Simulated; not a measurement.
# Hg4Se2B6, revPBE: a self-consistent calculation at fixed positions

Program: an electronic-structure code (development build), plane waves with its own PAW datasets. The cell is a known structure type with other elements put in, at an estimated volume. It was generated, and needn't be a real material.

## Input

Lengths are in Å, energies in eV and positions fractional. Keys for the starting density, mixing and convergence are left out.

```yaml
crystal:
  lattice:
    - [5.811635, 0.0, 0.0]
    - [0.0, 10.316188, 0.0]
    - [0.0, 0.0, 3.656901]
  atoms:
    - { symbol: Hg, position: [0.1907, 0.5528, 0.0] }
    - { symbol: Hg, position: [0.8093, 0.4472, 0.0] }
    - { symbol: Hg, position: [0.8093, 0.0528, 0.0] }
    - { symbol: Hg, position: [0.1907, 0.9472, 0.0] }
    - { symbol: Se, position: [0.4452, 0.25, 0.4991] }
    - { symbol: Se, position: [0.5548, 0.75, 0.4991] }
    - { symbol: B, position: [0.501, 0.13, 0.878] }
    - { symbol: B, position: [0.499, 0.87, 0.878] }
    - { symbol: B, position: [0.499, 0.63, 0.878] }
    - { symbol: B, position: [0.501, 0.37, 0.878] }
    - { symbol: B, position: [0.734, 0.25, 0.438] }
    - { symbol: B, position: [0.266, 0.75, 0.438] }
kpoints:
  mp_grid: { grid: [3, 2, 5], shift: [0.5, 0.0, 0.5] }
magnetization:
  spin_polarized: false
scf:
  occupations: { method: fermi_dirac, width: 0.0211 }
  lower_state_search: "off"
hamiltonian:
  pseudopotentials: { kind: paw }
  xc: revpbe
basis:
  ecutwfc: 420
```

## Result

- Free energy: -67161.0794 eV per cell, -5596.7566 eV per atom (its zero depends on the PAW datasets)
- Energy extrapolated to zero smearing: -67161.0750 eV per cell
- Valence electrons: 130
- k-points at the start of the run: 12
- Spin: not polarised

Electrons near each atom are the smooth valence density's integral over a sphere (radii in Å: Hg 1.40, Se 1.40, B 1.15). The spheres may overlap, only waves up to 11 Å⁻¹ are summed, and the values aren't ionic charges.

| Atom | Electrons |
|---|---|
| Hg 1 | 18.88 |
| Hg 2 | 18.88 |
| Hg 3 | 18.88 |
| Hg 4 | 18.88 |
| Se 5 | 15.97 |
| Se 6 | 15.97 |
| B 7 | 2.92 |
| B 8 | 2.92 |
| B 9 | 2.92 |
| B 10 | 2.92 |
| B 11 | 2.97 |
| B 12 | 2.97 |

Long-wave Fourier components of the smooth valence density, as its integral over the cell times exp(-iG·r), in electrons:

| h k l | d, Å | Re | Im |
|---|---|---|---|
| 1 0 0 | 5.812 | -11.1 | 0.00 |
| 0 2 0 | 5.158 | 20.3 | 0.00 |
| 1 1 0 | 5.063 | 15.6 | 0.00 |
| 1 -1 0 | 5.063 | -15.6 | 0.00 |
| 1 2 0 | 3.858 | 41.0 | 0.00 |
| 1 -2 0 | 3.858 | 41.0 | 0.00 |
| 0 0 1 | 3.657 | 35.1 | 3.32 |
| 1 0 1 | 3.095 | 35.5 | -3.74 |
| 1 0 -1 | 3.095 | 35.5 | 3.74 |
| 0 2 1 | 2.983 | 63.0 | 0.93 |
| 0 2 -1 | 2.983 | 63.0 | -0.93 |
| 1 1 1 | 2.965 | 19.8 | -0.92 |
| 1 1 -1 | 2.965 | 19.8 | 0.92 |
| 1 -1 1 | 2.965 | -19.8 | 0.92 |

This state isn't known to be the ground state.
